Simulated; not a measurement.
# Pd2NdI2, revPBE +U with spin-orbit coupling: a self-consistent calculation at fixed positions

Program: an electronic-structure code (development build), plane waves with its own PAW datasets. The cell is a known structure type with other elements put in, then strained and with its atoms displaced. It was generated, and needn't be a real material.

## Input

Lengths are in Å, energies in eV and positions fractional. Keys for the starting density, mixing and convergence are left out.

```yaml
crystal:
  lattice:
    - [-0.043938, 4.771671, 0.079627]
    - [4.923565, -0.043938, -0.074409]
    - [2.527368, 2.270173, -5.647002]
  atoms:
    - { symbol: Pd, position: [0.75868, 0.270671, 0.486258], spin: 1, spin_axis: [-0.27079, 0.93899, -0.21205] }
    - { symbol: Pd, position: [0.280798, 0.757497, 0.501202], spin: 1, spin_axis: [-0.27079, 0.93899, -0.21205] }
    - { symbol: Nd, position: [0.985476, 0.992755, 0.013276], spin: 3, spin_axis: [-0.27079, 0.93899, -0.21205] }
    - { symbol: I, position: [0.385274, 0.361434, 0.255424] }
    - { symbol: I, position: [0.651402, 0.624487, 0.735642] }
kpoints:
  mp_grid: { grid: [4, 4, 3], shift: [0.0, 0.5, 0.5] }
magnetization:
  noncollinear: true
  spin_orbit: true
scf:
  occupations: { method: fermi_dirac }
hamiltonian:
  pseudopotentials: { kind: paw_fr }
  xc: revpbe
  hubbard:
    projectors: all-electron-ortho-atomic
    sites: [{ species: Nd, l: f, u_eff: 6.62 }]
basis:
  ecutwfc: 420
```

## Result

- Free energy: -36351.5629 eV per cell, -7270.3126 eV per atom (its zero depends on the PAW datasets)
- Energy extrapolated to zero smearing: -36351.5447 eV per cell
- Valence electrons: 84
- k-points at the start of the run: 48
- Spin: spinor wavefunctions
- Total spin moment of the cell: about (-1.0, 3.8, -0.7) μB

Electrons near each atom are the smooth valence density's integral over a sphere (radii in Å: Pd 1.40, Nd 1.40, I 1.40). The spheres may overlap, only waves up to 11 Å⁻¹ are summed, and the values aren't ionic charges. The spin moments are the program's own, under a smooth weight round each atom that overlaps its neighbours', so an atom can show some of a neighbour's spin and they needn't add up to the total.

| Atom | Electrons | Spin moment (x, y, z), μB |
|---|---|---|
| Pd 1 | 17.28 | 0.00, -0.02, 0.00 |
| Pd 2 | 17.29 | 0.01, -0.02, 0.00 |
| Nd 3 | 11.60 | -0.92, 3.40, -0.58 |
| I 4 | 15.20 | 0.00, -0.01, 0.00 |
| I 5 | 15.19 | 0.00, -0.01, 0.00 |

Eigenvalues of the Hubbard occupation matrices (spin and orbital together):

- Nd 3 4f: 0.00 0.00 0.00 0.00 0.00 0.00 0.00 0.00 0.00 0.00 0.99 0.99 0.99 0.99

Long-wave Fourier components of the smooth valence density, as its integral over the cell times exp(-iG·r), in electrons:

| h k l | d, Å | Re | Im |
|---|---|---|---|
| 0 0 1 | 5.645 | -22.6 | -2.22 |
| 0 1 1 | 4.562 | -8.72 | -1.70 |
| 0 1 0 | 4.462 | -9.39 | -0.24 |
| 1 0 0 | 4.446 | -9.90 | 3.16 |
| 1 0 1 | 4.343 | -5.21 | 1.37 |
| 1 -1 0 | 3.455 | 4.40 | -2.31 |
| 1 1 1 | 3.396 | 4.80 | 3.88 |
| 0 1 2 | 3.034 | 23.5 | 0.68 |
| 1 -1 -1 | 3.008 | 28.7 | -0.61 |
| 1 0 -1 | 3.003 | 22.7 | -1.14 |
| 0 1 -1 | 2.947 | 23.9 | 0.82 |
| 1 1 0 | 2.913 | 27.0 | -3.82 |
| 1 0 2 | 2.908 | 17.5 | -1.20 |
| 1 1 2 | 2.906 | 28.4 | -3.20 |

This state isn't known to be the ground state. An open f shell has many self-consistent states, and a run often ends in a higher one.
